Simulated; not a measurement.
# Na2B3Sm, r2SCAN: a self-consistent calculation at fixed positions

Program: an electronic-structure code (development build), plane waves with its own PAW datasets. The cell is a crystal's, with a point defect. It was generated, and needn't be a real material.

## Input

Lengths are in Å, energies in eV and positions fractional. Keys for the starting density, mixing and convergence are left out.

```yaml
crystal:
  lattice:
    - [2.713006, 4.7705, 0.046818]
    - [-2.820511, 4.832568, 0.04595]
    - [0.000518, 0.031963, 3.241021]
  atoms:
    - { symbol: Na, position: [0.503017, 0.494982, 0.512324] }
    - { symbol: Na, position: [0.501404, 0.983671, 0.510079] }
    - { symbol: B, position: [0.998838, 0.495315, 0.510763] }
    - { symbol: Sm, position: [0.000813, 0.992578, 0.984424] }
    - { symbol: B, position: [0.345578, 0.325014, 0.987114] }
    - { symbol: B, position: [0.664042, 0.669075, 0.00332] }
kpoints:
  mp_grid: { grid: [4, 4, 6], shift: [0.5, 0.5, 0.0] }
magnetization:
  spin_polarized: false
scf:
  occupations: { method: fermi_dirac, width: 0.0161 }
  lower_state_search: standard
hamiltonian:
  pseudopotentials: { kind: paw }
  xc: r2scan
basis:
  ecutwfc: 500
```

## Result

- Free energy: -11691.8606 eV per cell, -1948.6434 eV per atom (its zero depends on the PAW datasets)
- Energy extrapolated to zero smearing: -11691.8595 eV per cell
- Valence electrons: 43
- k-points at the start of the run: 48
- Spin: not polarised

Electrons near each atom are the smooth valence density's integral over a sphere (radii in Å: Na 1.40, B 1.15, Sm 1.40). The spheres may overlap, only waves up to 11 Å⁻¹ are summed, and the values aren't ionic charges.

| Atom | Electrons |
|---|---|
| Na 1 | 8.93 |
| Na 2 | 8.93 |
| B 3 | 2.32 |
| Sm 4 | 13.77 |
| B 5 | 2.39 |
| B 6 | 2.43 |

Long-wave Fourier components of the smooth valence density, as its integral over the cell times exp(-iG·r), in electrons:

| h k l | d, Å | Re | Im |
|---|---|---|---|
| 0 1 0 | 4.841 | 7.76 | 1.02 |
| 1 1 0 | 4.800 | 7.71 | -0.19 |
| 1 0 0 | 4.748 | -3.71 | 0.25 |
| 0 0 1 | 3.241 | -2.80 | 2.07 |
| 1 2 0 | 2.797 | -1.37 | -0.75 |
| 1 -1 0 | 2.766 | 9.19 | -0.11 |
| 2 1 0 | 2.744 | 9.03 | 0.72 |
| 1 1 1 | 2.710 | 7.72 | 1.62 |
| 0 1 1 | 2.704 | 7.95 | 0.50 |
| 1 0 1 | 2.689 | 18.0 | -0.26 |
| 0 1 -1 | 2.681 | 7.76 | -0.60 |
| 1 0 -1 | 2.664 | 17.8 | -0.09 |
| 1 1 -1 | 2.662 | 7.78 | 0.15 |
| 0 2 0 | 2.420 | 18.5 | 2.23 |

This state isn't known to be the ground state.
